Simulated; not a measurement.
# Sn2Tb6O8, PBE: a self-consistent calculation at fixed positions

Program: an electronic-structure code (development build), plane waves with its own PAW datasets. The cell is a known structure type with other elements put in, then strained and with its atoms displaced. It was generated, and needn't be a real material.

## Input

Lengths are in Å, energies in eV and positions fractional. Keys for the starting density, mixing and convergence are left out.

```yaml
crystal:
  lattice:
    - [-0.0534, 5.15407, 3.702073]
    - [-0.040044, -5.018211, 3.505279]
    - [7.204154, -0.077151, -3.697122]
  atoms:
    - { symbol: Sn, position: [0.191137, 0.0553, 0.271182] }
    - { symbol: Sn, position: [0.870753, 0.868608, 0.724417] }
    - { symbol: Tb, position: [0.628379, 0.607079, 0.238498] }
    - { symbol: Tb, position: [0.421724, 0.405351, 0.760439] }
    - { symbol: Tb, position: [0.500452, 0.001119, 0.014489] }
    - { symbol: Tb, position: [0.993631, 0.510412, 0.94923] }
    - { symbol: Tb, position: [0.757661, 0.284574, 0.502805] }
    - { symbol: Tb, position: [0.244948, 0.714723, 0.500959] }
    - { symbol: O, position: [0.784888, 0.740637, 0.006318] }
    - { symbol: O, position: [0.218907, 0.246906, 0.998431] }
    - { symbol: O, position: [0.527109, 0.48881, 0.497347] }
    - { symbol: O, position: [0.93999, 0.007424, 0.504324] }
    - { symbol: O, position: [0.413518, 0.926042, 0.325344] }
    - { symbol: O, position: [0.603923, 0.090438, 0.729615] }
    - { symbol: O, position: [0.884164, 0.389491, 0.261547] }
    - { symbol: O, position: [0.149955, 0.644958, 0.737088] }
kpoints:
  mp_grid: { grid: [4, 4, 3], shift: [0.5, 0.0, 0.5] }
magnetization:
  spin_polarized: false
scf:
  occupations: { method: fermi_dirac }
  lower_state_search: "off"
hamiltonian:
  pseudopotentials: { kind: paw }
  xc: pbe
basis:
  ecutwfc: 420
```

## Result

- Free energy: -76234.3649 eV per cell, -4764.6478 eV per atom (its zero depends on the PAW datasets)
- Energy extrapolated to zero smearing: -76232.0447 eV per cell
- Valence electrons: 190
- k-points at the start of the run: 24
- Spin: not polarised

Electrons near each atom are the smooth valence density's integral over a sphere (radii in Å: Sn 1.40, Tb 1.40, O 0.95). The spheres may overlap, only waves up to 11 Å⁻¹ are summed, and the values aren't ionic charges.

| Atom | Electrons |
|---|---|
| Sn 1 | 12.62 |
| Sn 2 | 12.15 |
| Tb 3 | 16.90 |
| Tb 4 | 16.93 |
| Tb 5 | 16.88 |
| Tb 6 | 16.98 |
| Tb 7 | 17.11 |
| Tb 8 | 17.00 |
| O 9 | 5.61 |
| O 10 | 5.52 |
| O 11 | 5.64 |
| O 12 | 5.58 |
| O 13 | 5.79 |
| O 14 | 5.57 |
| O 15 | 5.59 |
| O 16 | 5.65 |

Long-wave Fourier components of the smooth valence density, as its integral over the cell times exp(-iG·r), in electrons:

| h k l | d, Å | Re | Im |
|---|---|---|---|
| 0 0 1 | 7.156 | -6.42 | 4.61 |
| 1 0 -1 | 5.567 | -3.00 | -7.25 |
| 1 0 0 | 5.478 | -11.3 | 5.00 |
| 0 1 -1 | 5.391 | -3.09 | 8.89 |
| 0 1 0 | 5.318 | -12.1 | 5.96 |
| 1 -1 0 | 5.083 | -12.9 | -13.2 |
| 1 -1 -1 | 4.148 | 12.8 | -1.54 |
| 1 -1 1 | 4.141 | -4.51 | -3.02 |
| 1 0 -2 | 3.772 | 2.54 | -5.30 |
| 0 1 -2 | 3.714 | -0.15 | 4.14 |
| 1 0 1 | 3.690 | 1.96 | 4.03 |
| 0 1 1 | 3.642 | 3.69 | -7.34 |
| 1 1 -1 | 3.601 | -7.32 | -4.35 |
| 0 0 2 | 3.578 | 8.35 | 6.50 |

This state isn't known to be the ground state.
